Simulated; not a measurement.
# BrSmBi2O4, PBE: a self-consistent calculation at fixed positions

Program: an electronic-structure code (development build), plane waves with its own PAW datasets. The cell matches entry 1526512 of the Crystallography Open Database, at 0.998 times its volume per atom.

## Input

Lengths are in Å, energies in eV and positions fractional. Keys for the starting density, mixing and convergence are left out.

```yaml
crystal:
  lattice:
    - [3.905315, 0.0, 0.0]
    - [0.0, 3.905315, 0.0]
    - [0.0, 0.0, 9.186743]
  atoms:
    - { symbol: Br, position: [0.0, 0.0, 0.5] }
    - { symbol: Sm, position: [0.0, 0.0, 0.0] }
    - { symbol: Bi, position: [0.5, 0.5, 0.7256] }
    - { symbol: Bi, position: [0.5, 0.5, 0.2744] }
    - { symbol: O, position: [0.5, 0.0, 0.841] }
    - { symbol: O, position: [0.0, 0.5, 0.841] }
    - { symbol: O, position: [0.5, 0.0, 0.159] }
    - { symbol: O, position: [0.0, 0.5, 0.159] }
kpoints:
  mp_grid: { grid: [5, 5, 2], shift: [0.5, 0.5, 0.5] }
magnetization:
  spin_polarized: false
scf:
  occupations: { method: fermi_dirac }
  lower_state_search: "off"
hamiltonian:
  pseudopotentials: { kind: paw }
  xc: pbe
basis:
  ecutwfc: 420
```

## Result

- Free energy: -38091.1668 eV per cell, -4761.3958 eV per atom (its zero depends on the PAW datasets)
- Energy extrapolated to zero smearing: -38090.8120 eV per cell
- Valence electrons: 77
- k-points at the start of the run: 6
- Spin: not polarised

Electrons near each atom are the smooth valence density's integral over a sphere (radii in Å: Br 1.40, Sm 1.40, Bi 1.40, O 0.95). The spheres may overlap, only waves up to 11 Å⁻¹ are summed, and the values aren't ionic charges.

| Atom | Electrons |
|---|---|
| Br 1 | 6.07 |
| Sm 2 | 13.70 |
| Bi 3 | 12.75 |
| Bi 4 | 12.75 |
| O 5 | 5.69 |
| O 6 | 5.69 |
| O 7 | 5.69 |
| O 8 | 5.69 |

Long-wave Fourier components of the smooth valence density, as its integral over the cell times exp(-iG·r), in electrons:

| h k l | d, Å | Re | Im |
|---|---|---|---|
| 0 0 1 | 9.187 | 16.8 | 0.00 |
| 0 0 2 | 4.593 | -13.0 | 0.00 |
| 0 1 0 | 3.905 | -4.60 | 0.00 |
| 1 0 0 | 3.905 | -4.60 | 0.00 |
| 0 1 1 | 3.594 | 9.27 | 0.00 |
| 0 1 -1 | 3.594 | 9.27 | 0.00 |
| 1 0 1 | 3.594 | 9.27 | 0.00 |
| 1 0 -1 | 3.594 | 9.27 | 0.00 |
| 0 0 3 | 3.062 | -5.13 | 0.00 |
| 0 1 2 | 2.975 | 26.2 | 0.00 |
| 0 1 -2 | 2.975 | 26.2 | 0.00 |
| 1 0 2 | 2.975 | 26.2 | 0.00 |
| 1 0 -2 | 2.975 | 26.2 | 0.00 |
| 1 1 0 | 2.761 | 7.57 | 0.00 |

This state isn't known to be the ground state.
